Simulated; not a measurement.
# LaO6Ba2Nb, PBE0: a self-consistent calculation at fixed positions

Program: an electronic-structure code (development build), plane waves with its own PAW datasets. The cell is a known structure type with other elements put in, at an estimated volume. It was generated, and needn't be a real material.

## Input

Lengths are in Å, energies in eV and positions fractional. Keys for the starting density, mixing and convergence are left out.

```yaml
crystal:
  lattice:
    - [0.0, 4.257517, 4.257517]
    - [4.257517, 0.0, 4.257517]
    - [4.257517, 4.257517, 0.0]
  atoms:
    - { symbol: La, position: [0.0, 0.0, 0.0] }
    - { symbol: O, position: [0.7335, 0.2665, 0.2665] }
    - { symbol: O, position: [0.2665, 0.7335, 0.2665] }
    - { symbol: O, position: [0.2665, 0.7335, 0.7335] }
    - { symbol: O, position: [0.7335, 0.2665, 0.7335] }
    - { symbol: O, position: [0.2665, 0.2665, 0.7335] }
    - { symbol: O, position: [0.7335, 0.7335, 0.2665] }
    - { symbol: Ba, position: [0.25, 0.25, 0.25] }
    - { symbol: Ba, position: [0.75, 0.75, 0.75] }
    - { symbol: Nb, position: [0.5, 0.5, 0.5] }
kpoints:
  mp_grid: { grid: [2, 2, 2], shift: [0, 0, 0] }
magnetization:
  spin_polarized: false
scf:
  occupations: { method: fermi_dirac }
hamiltonian:
  pseudopotentials: { kind: paw }
  xc: pbe0
basis:
  ecutwfc: 420
```

## Result

The hybrid ran on the mesh above. Its free energy and density were then corrected to a 4×4×4 mesh, by adding the change that a PBE run showed between the two meshes.

- Free energy: -26133.0635 eV per cell, -2613.3063 eV per atom (its zero depends on the PAW datasets)
- Valence electrons: 80
- k-points at the start of the run: 3
- Spin: not polarised

Electrons near each atom are the smooth valence density's integral over a sphere (radii in Å: La 1.40, O 0.95, Ba 1.40, Nb 1.40). The spheres may overlap, only waves up to 11 Å⁻¹ are summed, and the values aren't ionic charges.

| Atom | Electrons |
|---|---|
| La 1 | 8.59 |
| O 2 | 5.77 |
| O 3 | 5.77 |
| O 4 | 5.77 |
| O 5 | 5.77 |
| O 6 | 5.77 |
| O 7 | 5.77 |
| Ba 8 | 7.33 |
| Ba 9 | 7.33 |
| Nb 10 | 12.00 |

Long-wave Fourier components of the smooth valence density, as the integral over the cell of the density times exp(-iG·r), in electrons:

| h k l | d, Å | Re | Im |
|---|---|---|---|
| 0 0 1 | 4.916 | -5.81 | 0.00 |
| 0 1 0 | 4.916 | -5.81 | 0.00 |
| 1 0 0 | 4.916 | -5.81 | 0.00 |
| 1 1 1 | 4.916 | -5.81 | 0.00 |
| 0 1 1 | 4.258 | 15.1 | 0.00 |
| 1 0 1 | 4.258 | 15.1 | 0.00 |
| 1 1 0 | 4.258 | 15.1 | 0.00 |
| 0 1 -1 | 3.010 | 8.77 | 0.00 |
| 1 0 -1 | 3.010 | 8.77 | 0.00 |
| 1 1 2 | 3.010 | 8.77 | 0.00 |
| 1 -1 0 | 3.010 | 8.77 | 0.00 |
| 1 2 1 | 3.010 | 8.77 | 0.00 |
| 2 1 1 | 3.010 | 8.77 | 0.00 |
| 0 1 2 | 2.567 | -1.59 | 0.00 |

This state isn't known to be the ground state.
